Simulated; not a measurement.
# Mn12P5In, r2SCAN: a self-consistent calculation at fixed positions

Program: an electronic-structure code (development build), plane waves with its own PAW datasets. The cell is a crystal's, with a point defect. It was generated, and needn't be a real material.

## Input

Lengths are in Å, energies in eV and positions fractional. Keys for the starting density, mixing and convergence are left out.

```yaml
crystal:
  lattice:
    - [6.172324, 0.043818, 0.121935]
    - [-3.048215, 5.197679, -0.044183]
    - [0.138615, 0.022033, 6.987888]
  atoms:
    - { symbol: Mn, position: [0.737368, 0.998244, 0.99814] }
    - { symbol: Mn, position: [0.73805, 0.993767, 0.509107] }
    - { symbol: Mn, position: [0.006935, 0.747799, 0.996947] }
    - { symbol: Mn, position: [0.987839, 0.73535, 0.510372] }
    - { symbol: Mn, position: [0.258501, 0.266665, 0.008556] }
    - { symbol: Mn, position: [0.268386, 0.259078, 0.498872] }
    - { symbol: P, position: [0.323023, 0.659166, 0.069503] }
    - { symbol: In, position: [0.350541, 0.675817, 0.559733] }
    - { symbol: P, position: [0.646579, 0.33433, 0.435601] }
    - { symbol: P, position: [0.668285, 0.327724, 0.931888] }
    - { symbol: Mn, position: [0.39844, 0.998801, 0.245948] }
    - { symbol: Mn, position: [0.402359, 0.997137, 0.756953] }
    - { symbol: Mn, position: [0.005795, 0.404161, 0.259594] }
    - { symbol: Mn, position: [0.005773, 0.401363, 0.746675] }
    - { symbol: Mn, position: [0.596211, 0.595463, 0.24901] }
    - { symbol: Mn, position: [0.602256, 0.590503, 0.74509] }
    - { symbol: P, position: [0.001648, 0.001697, 0.23448] }
    - { symbol: P, position: [0.000248, 0.996756, 0.757573] }
kpoints:
  mp_grid: { grid: [4, 4, 3], shift: [0.5, 0.5, 0.5] }
magnetization:
  spin_polarized: false
scf:
  occupations: { method: fermi_dirac, width: 0.0476 }
  lower_state_search: "off"
hamiltonian:
  pseudopotentials: { kind: paw }
  xc: r2scan
basis:
  ecutwfc: 500
```

## Result

- Free energy: -56245.6371 eV per cell, -3124.7576 eV per atom (its zero depends on the PAW datasets)
- Energy extrapolated to zero smearing: -56245.4875 eV per cell
- Valence electrons: 218
- k-points at the start of the run: 24
- Spin: not polarised

Electrons near each atom are the smooth valence density's integral over a sphere (radii in Å: Mn 1.40, P 1.39, In 1.40). The spheres may overlap, only waves up to 11 Å⁻¹ are summed, and the values aren't ionic charges.

| Atom | Electrons |
|---|---|
| Mn 1 | 15.01 |
| Mn 2 | 15.01 |
| Mn 3 | 15.07 |
| Mn 4 | 14.94 |
| Mn 5 | 15.11 |
| Mn 6 | 15.10 |
| P 7 | 5.33 |
| In 8 | 12.60 |
| P 9 | 5.30 |
| P 10 | 5.22 |
| Mn 11 | 14.81 |
| Mn 12 | 14.89 |
| Mn 13 | 14.80 |
| Mn 14 | 14.84 |
| Mn 15 | 14.83 |
| Mn 16 | 14.86 |
| P 17 | 5.30 |
| P 18 | 5.32 |

Long-wave Fourier components of the smooth valence density, as its integral over the cell times exp(-iG·r), in electrons:

| h k l | d, Å | Re | Im |
|---|---|---|---|
| 0 0 1 | 6.984 | -6.94 | 3.89 |
| 1 0 0 | 5.344 | 0.99 | -6.47 |
| 1 -1 0 | 5.278 | 4.91 | 5.75 |
| 0 1 0 | 5.219 | 2.56 | 6.75 |
| 1 0 1 | 4.322 | 3.52 | 2.58 |
| 1 -1 1 | 4.274 | 0.05 | -7.33 |
| 0 1 1 | 4.193 | 1.91 | -5.70 |
| 1 0 -1 | 4.170 | 4.93 | 3.10 |
| 0 1 -1 | 4.169 | 8.97 | -5.41 |
| 1 -1 -1 | 4.149 | 3.07 | -2.95 |
| 0 0 2 | 3.492 | 6.39 | -7.11 |
| 2 -1 0 | 3.084 | -32.7 | 0.76 |
| 1 1 0 | 3.049 | -34.9 | 0.95 |
| 1 -2 0 | 3.012 | -35.4 | 1.11 |

This state isn't known to be the ground state.
